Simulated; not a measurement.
# Si4Co2Ho4, a composed functional: a self-consistent calculation at fixed positions

Program: an electronic-structure code (development build), plane waves with its own PAW datasets. The cell is a known structure type with other elements put in, at an estimated volume. It was generated, and needn't be a real material.

## Input

Lengths are in Å, energies in eV and positions fractional. Keys for the starting density, mixing and convergence are left out.

```yaml
crystal:
  lattice:
    - [0.0, 4.064643, 0.0]
    - [5.110301, -2.032322, 0.0]
    - [-0.380704, 2.032322, -8.581805]
  atoms:
    - { symbol: Si, position: [0.3529, 0.2707, 0.5649] }
    - { symbol: Si, position: [0.6471, 0.7293, 0.4351] }
    - { symbol: Co, position: [0.2729, 0.9194, 0.3736] }
    - { symbol: Co, position: [0.7271, 0.0806, 0.6264] }
    - { symbol: Si, position: [0.4945, 0.8656, 0.8766] }
    - { symbol: Si, position: [0.5055, 0.1344, 0.1234] }
    - { symbol: Ho, position: [0.18806, 0.2695, 0.89338] }
    - { symbol: Ho, position: [0.81194, 0.7305, 0.10662] }
    - { symbol: Ho, position: [0.0003, 0.67333, 0.67273] }
    - { symbol: Ho, position: [0.9997, 0.32667, 0.32727] }
kpoints:
  mp_grid: { grid: [5, 4, 2], shift: [0.0, 0.5, 0.5] }
magnetization:
  spin_polarized: false
scf:
  occupations: { method: fermi_dirac }
  lower_state_search: "off"
hamiltonian:
  pseudopotentials: { kind: paw }
  xc: { exchange: rpw86, correlation: pbe }
basis:
  ecutwfc: 420
```

## Result

- Free energy: -58434.7934 eV per cell, -5843.4793 eV per atom (its zero depends on the PAW datasets)
- Energy extrapolated to zero smearing: -58433.4940 eV per cell
- Valence electrons: 134
- k-points at the start of the run: 20
- Spin: not polarised

Electrons near each atom are the smooth valence density's integral over a sphere (radii in Å: Si 1.40, Co 1.39, Ho 1.40). The spheres may overlap, only waves up to 11 Å⁻¹ are summed, and the values aren't ionic charges.

| Atom | Electrons |
|---|---|
| Si 1 | 3.67 |
| Si 2 | 3.67 |
| Co 3 | 16.98 |
| Co 4 | 16.98 |
| Si 5 | 3.58 |
| Si 6 | 3.58 |
| Ho 7 | 19.09 |
| Ho 8 | 19.09 |
| Ho 9 | 19.10 |
| Ho 10 | 19.10 |

Long-wave Fourier components of the smooth valence density, as its integral over the cell times exp(-iG·r), in electrons:

| h k l | d, Å | Re | Im |
|---|---|---|---|
| 0 0 1 | 8.582 | -11.8 | 0.00 |
| 0 1 0 | 5.105 | 8.96 | 0.00 |
| 0 1 -1 | 4.476 | -15.1 | 0.00 |
| 0 1 1 | 4.305 | -7.22 | 0.00 |
| 0 0 2 | 4.291 | -8.54 | 0.00 |
| 1 0 0 | 3.701 | 32.8 | 0.00 |
| 1 -1 1 | 3.701 | 32.8 | 0.00 |
| 1 0 1 | 3.676 | -3.67 | 0.00 |
| 1 -1 0 | 3.676 | -3.67 | 0.00 |
| 0 1 -2 | 3.359 | -25.9 | 0.00 |
| 0 1 2 | 3.215 | 37.4 | 0.00 |
| 1 0 -1 | 3.176 | -1.40 | 0.00 |
| 1 -1 2 | 3.176 | -1.40 | 0.00 |
| 1 0 2 | 3.128 | 35.1 | 0.00 |

This state isn't known to be the ground state.
